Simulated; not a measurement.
# Pt6Eu2Ga2, PBE: a self-consistent calculation at fixed positions

Program: an electronic-structure code (development build), plane waves with its own PAW datasets. The cell is a known structure type with other elements put in, at an estimated volume. It was generated, and needn't be a real material.

## Input

Lengths are in Å, energies in eV and positions fractional. Keys for the starting density, mixing and convergence are left out.

```yaml
crystal:
  lattice:
    - [5.758535, 0.0, 0.0]
    - [0.0, 5.758535, 0.0]
    - [0.0, 0.0, 5.434087]
  atoms:
    - { symbol: Pt, position: [0.0, 0.5, 0.1451] }
    - { symbol: Pt, position: [0.5, 0.0, 0.8549] }
    - { symbol: Pt, position: [0.25, 0.25, 0.5] }
    - { symbol: Pt, position: [0.25, 0.75, 0.5] }
    - { symbol: Pt, position: [0.75, 0.75, 0.5] }
    - { symbol: Pt, position: [0.75, 0.25, 0.5] }
    - { symbol: Eu, position: [0.0, 0.0, 0.0] }
    - { symbol: Eu, position: [0.5, 0.5, 0.0] }
    - { symbol: Ga, position: [0.0, 0.5, 0.7211] }
    - { symbol: Ga, position: [0.5, 0.0, 0.2789] }
kpoints:
  mp_grid: { grid: [3, 3, 4], shift: [0.5, 0.5, 0.5] }
magnetization:
  spin_polarized: false
scf:
  occupations: { method: fermi_dirac, width: 0.0104 }
  lower_state_search: "off"
hamiltonian:
  pseudopotentials: { kind: paw }
  xc: pbe
basis:
  ecutwfc: 420
```

## Result

- Free energy: -100230.1289 eV per cell, -10023.0129 eV per atom (its zero depends on the PAW datasets)
- Energy extrapolated to zero smearing: -100230.1186 eV per cell
- Valence electrons: 168
- k-points at the start of the run: 6
- Spin: not polarised

Electrons near each atom are the smooth valence density's integral over a sphere (radii in Å: Pt 1.40, Eu 1.40, Ga 1.40). The spheres may overlap, only waves up to 11 Å⁻¹ are summed, and the values aren't ionic charges.

| Atom | Electrons |
|---|---|
| Pt 1 | 17.14 |
| Pt 2 | 17.14 |
| Pt 3 | 17.10 |
| Pt 4 | 17.10 |
| Pt 5 | 17.10 |
| Pt 6 | 17.10 |
| Eu 7 | 14.75 |
| Eu 8 | 14.75 |
| Ga 9 | 13.11 |
| Ga 10 | 13.11 |

Long-wave Fourier components of the smooth valence density, as its integral over the cell times exp(-iG·r), in electrons:

| h k l | d, Å | Re | Im |
|---|---|---|---|
| 0 0 1 | 5.434 | -18.9 | 0.00 |
| 1 1 0 | 4.072 | -23.9 | 0.00 |
| 1 -1 0 | 4.072 | -23.9 | 0.00 |
| 0 1 1 | 3.952 | 0.00 | 0.68 |
| 0 1 -1 | 3.952 | 0.00 | -0.68 |
| 1 0 1 | 3.952 | 0.00 | -0.68 |
| 1 0 -1 | 3.952 | 0.00 | 0.68 |
| 1 1 1 | 3.259 | 9.49 | 0.00 |
| 1 1 -1 | 3.259 | 9.49 | 0.00 |
| 1 -1 1 | 3.259 | 9.49 | 0.00 |
| 1 -1 -1 | 3.259 | 9.49 | 0.00 |
| 0 2 0 | 2.879 | 15.3 | 0.00 |
| 2 0 0 | 2.879 | 15.3 | 0.00 |
| 0 0 2 | 2.717 | 36.0 | 0.00 |

A later search on this cell and these settings reached a state 5.5 meV per atom lower, so the state above isn't the ground state.
